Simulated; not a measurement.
# Al9N8C, PBE: a self-consistent calculation at fixed positions

Program: an electronic-structure code (development build), plane waves with its own PAW datasets. The cell is a slab in vacuum. It was generated, and needn't be a real material.

## Input

Lengths are in Å, energies in eV and positions fractional. Keys for the starting density, mixing and convergence are left out.

```yaml
crystal:
  lattice:
    - [9.35996485, 0.0, 0.0]
    - [-4.67998243, 8.10596734, 0.0]
    - [0.0, 0.0, 12.0]
  atoms:
    - { symbol: Al, position: [0.999445274, 0.999722637, 0.5], spin: 0.6 }
    - { symbol: Al, position: [0.0, 0.333333333, 0.5], spin: 0.6 }
    - { symbol: Al, position: [0.0, 0.666666667, 0.5], spin: 0.6 }
    - { symbol: Al, position: [0.333333333, 0.0, 0.5], spin: 0.6 }
    - { symbol: Al, position: [0.333333333, 0.333333333, 0.5], spin: 0.6 }
    - { symbol: Al, position: [0.333333333, 0.666666667, 0.5], spin: 0.6 }
    - { symbol: Al, position: [0.66694403, 0.999722637, 0.5], spin: 0.6 }
    - { symbol: Al, position: [0.666666667, 0.333333333, 0.5], spin: 0.6 }
    - { symbol: Al, position: [0.66694403, 0.667221393, 0.5], spin: 0.6 }
    - { symbol: "N", position: [0.111111111, 0.222222222, 0.5], spin: 0.6 }
    - { symbol: "N", position: [0.111111111, 0.555555556, 0.5], spin: 0.6 }
    - { symbol: "N", position: [0.111111111, 0.888888889, 0.5], spin: 0.6 }
    - { symbol: "N", position: [0.444444444, 0.222222222, 0.5], spin: 0.6 }
    - { symbol: "N", position: [0.444444444, 0.555555556, 0.5], spin: 0.6 }
    - { symbol: "N", position: [0.444444444, 0.888888889, 0.5], spin: 0.6 }
    - { symbol: "N", position: [0.777777778, 0.222222222, 0.5], spin: 0.6 }
    - { symbol: "N", position: [0.777777778, 0.555555556, 0.5], spin: 0.6 }
    - { symbol: C, position: [0.777777778, 0.888888889, 0.5], spin: -0.34 }
kpoints:
  mp_grid: { grid: [3, 3, 1], shift: [0.0, 0.0, 0.0] }
magnetization:
  spin_polarized: true
scf:
  occupations: { method: gaussian, width: 0.0266 }
  lower_state_search: "off"
hamiltonian:
  pseudopotentials: { kind: paw }
  xc: pbe
basis:
  ecutwfc: 420
```

## Result

- Free energy: -8171.4391 eV per cell, -453.9688 eV per atom (its zero depends on the PAW datasets)
- Valence electrons: 71
- Spin: collinear
- Total spin moment of the cell: about -1.0 μB

Electrons near each atom are the smooth valence density's integral over a sphere (radii in Å: Al 1.40, N 1.02, C 1.06). The spheres may overlap, only waves up to 11 Å⁻¹ are summed, and the values aren't ionic charges. The spin moments are the program's own, from other spheres that don't overlap.

| Atom | Electrons | Spin moment, μB |
|---|---|---|
| Al 1 | 3.43 | 0.00 |
| Al 2 | 3.41 | 0.00 |
| Al 3 | 3.41 | 0.00 |
| Al 4 | 3.42 | 0.00 |
| Al 5 | 3.42 | 0.00 |
| Al 6 | 3.41 | 0.00 |
| Al 7 | 3.43 | 0.00 |
| Al 8 | 3.42 | 0.00 |
| Al 9 | 3.43 | 0.00 |
| N 10 | 5.11 | -0.02 |
| N 11 | 5.12 | -0.01 |
| N 12 | 5.11 | -0.02 |
| N 13 | 5.12 | -0.01 |
| N 14 | 5.11 | -0.02 |
| N 15 | 5.11 | -0.02 |
| N 16 | 5.11 | -0.02 |
| N 17 | 5.11 | -0.02 |
| C 18 | 4.07 | -0.31 |

Long-wave Fourier components of the smooth valence density, as its integral over the cell times exp(-iG·r), in electrons:

| h k l | d, Å | Re | Im |
|---|---|---|---|
| 0 0 1 | 12.000 | -67.6 | 0.00 |
| 1 0 0 | 8.106 | -0.17 | -1.00 |
| 1 -1 0 | 8.106 | -0.78 | -0.65 |
| 0 1 0 | 8.106 | -0.78 | -0.65 |
| 1 -1 1 | 6.717 | 0.77 | 0.64 |
| 1 -1 -1 | 6.717 | 0.77 | 0.64 |
| 0 1 1 | 6.717 | 0.77 | 0.64 |
| 0 1 -1 | 6.717 | 0.77 | 0.64 |
| 1 0 1 | 6.717 | 0.17 | 0.99 |
| 1 0 -1 | 6.717 | 0.17 | 0.99 |
| 0 0 2 | 6.000 | 58.8 | 0.00 |
| 0 1 2 | 4.823 | -0.74 | -0.62 |
| 0 1 -2 | 4.823 | -0.74 | -0.62 |
| 1 0 2 | 4.823 | -0.17 | -0.96 |

This state isn't known to be the ground state.
